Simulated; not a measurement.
# Cl8Tl2PdHg2, RPBE: a self-consistent calculation at fixed positions

Program: an electronic-structure code (development build), plane waves with its own PAW datasets. The cell is a slab in vacuum. It was generated, and needn't be a real material.

## Input

Lengths are in Å, energies in eV and positions fractional. Keys for the starting density, mixing and convergence are left out.

```yaml
crystal:
  lattice:
    - [6.913028, 0.0, 0.0]
    - [3.145639, -9.378497, 0.0]
    - [0.0, 0.0, 16.148071]
  atoms:
    - { symbol: Cl, position: [0.202364, 0.744998, 0.249962] }
    - { symbol: Cl, position: [0.449438, 0.404112, 0.298556] }
    - { symbol: Tl, position: [0.486591, 0.840872, 0.06167] }
    - { symbol: Tl, position: [0.704668, 0.220829, 0.145503] }
    - { symbol: Pd, position: [0.287261, 0.07563, 0.268064] }
    - { symbol: Cl, position: [0.411812, 0.492173, 0.038648] }
    - { symbol: Cl, position: [0.818999, 0.57545, 0.145551] }
    - { symbol: Hg, position: [0.495263, 0.688766, 0.310798] }
    - { symbol: Hg, position: [0.089204, 0.485941, 0.221398] }
    - { symbol: Cl, position: [0.966904, 0.896208, 0.060065] }
    - { symbol: Cl, position: [0.024838, 0.214496, 0.320969] }
    - { symbol: Cl, position: [0.248703, 0.19501, 0.134367] }
    - { symbol: Cl, position: [0.624846, 0.955773, 0.246152] }
kpoints:
  mp_grid: { grid: [3, 2, 1], shift: [0.0, 0.5, 0.0] }
magnetization:
  spin_polarized: false
scf:
  occupations: { method: gaussian, width: 0.0471 }
  lower_state_search: "off"
hamiltonian:
  pseudopotentials: { kind: paw }
  xc: rpbe
total_charge: 2
basis:
  ecutwfc: 420
```

## Result

- Free energy: -66218.3285 eV per cell, -5093.7176 eV per atom (its zero depends on the PAW datasets)
- Energy extrapolated to zero smearing: -66218.3099 eV per cell
- Valence electrons: 138
- k-points at the start of the run: 3
- Spin: not polarised

Electrons near each atom are the smooth valence density's integral over a sphere (radii in Å: Cl 1.28, Tl 1.40, Pd 1.40, Hg 1.40). The spheres may overlap, only waves up to 11 Å⁻¹ are summed, and the values aren't ionic charges.

| Atom | Electrons |
|---|---|
| Cl 1 | 6.29 |
| Cl 2 | 6.07 |
| Tl 3 | 11.03 |
| Tl 4 | 11.02 |
| Pd 5 | 17.30 |
| Cl 6 | 5.91 |
| Cl 7 | 6.29 |
| Hg 8 | 18.45 |
| Hg 9 | 18.52 |
| Cl 10 | 5.95 |
| Cl 11 | 6.27 |
| Cl 12 | 6.08 |
| Cl 13 | 6.16 |

Long-wave Fourier components of the smooth valence density, as its integral over the cell times exp(-iG·r), in electrons:

| h k l | d, Å | Re | Im |
|---|---|---|---|
| 0 0 1 | 16.148 | 30.2 | -110 |
| 0 1 0 | 9.379 | -4.89 | 4.81 |
| 0 1 1 | 8.110 | 1.73 | 7.25 |
| 0 1 -1 | 8.110 | 2.66 | -4.74 |
| 0 0 2 | 8.074 | -55.7 | -21.2 |
| 1 0 0 | 6.554 | -19.1 | -22.9 |
| 1 1 0 | 6.415 | -11.3 | -18.7 |
| 0 1 2 | 6.119 | 0.02 | 6.48 |
| 0 1 -2 | 6.119 | 15.7 | 7.69 |
| 1 0 1 | 6.073 | -22.7 | 15.6 |
| 1 0 -1 | 6.073 | 20.7 | -7.08 |
| 1 1 1 | 5.962 | -18.9 | 22.0 |
| 1 1 -1 | 5.962 | 13.8 | -6.48 |
| 0 0 3 | 5.383 | 12.1 | 24.5 |

This state isn't known to be the ground state.
